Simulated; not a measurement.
# Ga2Au, a composed functional: a self-consistent calculation at fixed positions

Program: an electronic-structure code (development build), plane waves with its own PAW datasets. The cell is a known structure type with other elements put in, then strained and with its atoms displaced. It was generated, and needn't be a real material.

## Input

Lengths are in Å, energies in eV and positions fractional. Keys for the starting density, mixing and convergence are left out.

```yaml
crystal:
  lattice:
    - [3.581846, -0.014656, -0.004228]
    - [-1.803616, 3.099754, 0.009517]
    - [-0.004566, 0.009233, 3.841873]
  atoms:
    - { symbol: Ga, position: [0.334494, 0.674367, 0.489521] }
    - { symbol: Ga, position: [0.670736, 0.33446, 0.503596] }
    - { symbol: Au, position: [0.999483, 0.980274, 0.005439] }
kpoints:
  mp_grid: { grid: [6, 6, 5], shift: [0.5, 0.5, 0.5] }
magnetization:
  spin_polarized: false
scf:
  occupations: { method: cold, width: 0.0858 }
  lower_state_search: "off"
hamiltonian:
  pseudopotentials: { kind: paw }
  xc: { exchange: r2scan, correlation: pbe }
basis:
  ecutwfc: 500
```

## Result

- Free energy: -20737.5630 eV per cell, -6912.5210 eV per atom (its zero depends on the PAW datasets)
- Energy extrapolated to zero smearing: -20737.5616 eV per cell
- Valence electrons: 45
- k-points at the start of the run: 90
- Spin: not polarised

Electrons near each atom are the smooth valence density's integral over a sphere (radii in Å: Ga 1.40, Au 1.40). The spheres may overlap, only waves up to 11 Å⁻¹ are summed, and the values aren't ionic charges.

| Atom | Electrons |
|---|---|
| Ga 1 | 13.25 |
| Ga 2 | 13.24 |
| Au 3 | 17.94 |

Long-wave Fourier components of the smooth valence density, as the integral over the cell of the density times exp(-iG·r), in electrons:

| h k l | d, Å | Re | Im |
|---|---|---|---|
| 0 0 1 | 3.842 | -6.50 | -0.92 |
| 1 -1 0 | 3.111 | 2.26 | -1.57 |
| 0 1 0 | 3.092 | 3.06 | 1.74 |
| 1 0 0 | 3.088 | 2.96 | 0.19 |
| 1 -1 -1 | 2.423 | 17.2 | -0.90 |
| 0 1 1 | 2.415 | 17.6 | 0.80 |
| 1 -1 1 | 2.412 | 18.2 | -1.16 |
| 1 0 1 | 2.408 | 16.5 | -0.25 |
| 1 0 -1 | 2.407 | 17.7 | 0.03 |
| 0 1 -1 | 2.403 | 16.2 | 1.13 |
| 0 0 2 | 1.921 | 20.0 | 0.13 |
| 1 -2 0 | 1.793 | 18.0 | -0.91 |
| 2 -1 0 | 1.791 | 18.2 | -0.74 |
| 1 1 0 | 1.780 | 18.0 | 0.18 |

This state isn't known to be the ground state.
